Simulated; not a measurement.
# Cl4, LDA: a self-consistent calculation at fixed positions

Program: an electronic-structure code (development build), plane waves with its own PAW datasets. The cell matches entry 9013121 of the Crystallography Open Database, at 0.977 times its volume per atom.

## Input

Lengths are in Å, energies in eV and positions fractional. Keys for the starting density, mixing and convergence are left out.

```yaml
crystal:
  lattice:
    - [3.06644166, 2.19171888, 0.0]
    - [3.06644166, -2.19171888, 0.0]
    - [0.0, 0.0, -8.10827825]
  atoms:
    - { symbol: Cl, position: [0.1224, 0.8776, 0.8978] }
    - { symbol: Cl, position: [0.3776, 0.6224, 0.3978] }
    - { symbol: Cl, position: [0.8776, 0.1224, 0.1022] }
    - { symbol: Cl, position: [0.6224, 0.3776, 0.6022] }
kpoints:
  mp_grid: { grid: [5, 5, 3], shift: [0.0, 0.0, 0.5] }
magnetization:
  spin_polarized: false
scf:
  occupations: { method: cold, width: 0.0939 }
  lower_state_search: "off"
hamiltonian:
  pseudopotentials: { kind: paw }
  xc: lda
basis:
  ecutwfc: 420
```

## Result

- Free energy: -4175.9759 eV per cell, -1043.9940 eV per atom (its zero depends on the PAW datasets)
- Energy extrapolated to zero smearing: -4175.9759 eV per cell
- Valence electrons: 28
- k-points at the start of the run: 18
- Spin: not polarised

Electrons near each atom are the smooth valence density's integral over a sphere (radii in Å: Cl 1.28). The spheres may overlap, only waves up to 11 Å⁻¹ are summed, and the values aren't ionic charges.

| Atom | Electrons |
|---|---|
| Cl 1 | 6.21 |
| Cl 2 | 6.21 |
| Cl 3 | 6.21 |
| Cl 4 | 6.21 |

Long-wave Fourier components of the smooth valence density, as its integral over the cell times exp(-iG·r), in electrons:

| h k l | d, Å | Re | Im |
|---|---|---|---|
| 0 0 2 | 4.054 | 5.35 | 0.00 |
| 0 1 1 | 3.264 | 8.61 | 0.00 |
| 0 1 -1 | 3.264 | 8.61 | 0.00 |
| 1 0 1 | 3.264 | 8.61 | 0.00 |
| 1 0 -1 | 3.264 | 8.61 | 0.00 |
| 1 1 0 | 3.066 | 13.6 | 0.00 |
| 0 1 2 | 2.678 | -7.60 | 0.00 |
| 0 1 -2 | 2.678 | 7.60 | 0.00 |
| 1 0 2 | 2.678 | 7.60 | 0.00 |
| 1 0 -2 | 2.678 | -7.60 | 0.00 |
| 1 1 2 | 2.446 | 2.79 | 0.00 |
| 1 1 -2 | 2.446 | 2.79 | 0.00 |
| 1 -1 0 | 2.192 | 0.41 | 0.00 |
| 0 1 3 | 2.154 | -2.13 | 0.00 |

This state isn't known to be the ground state.
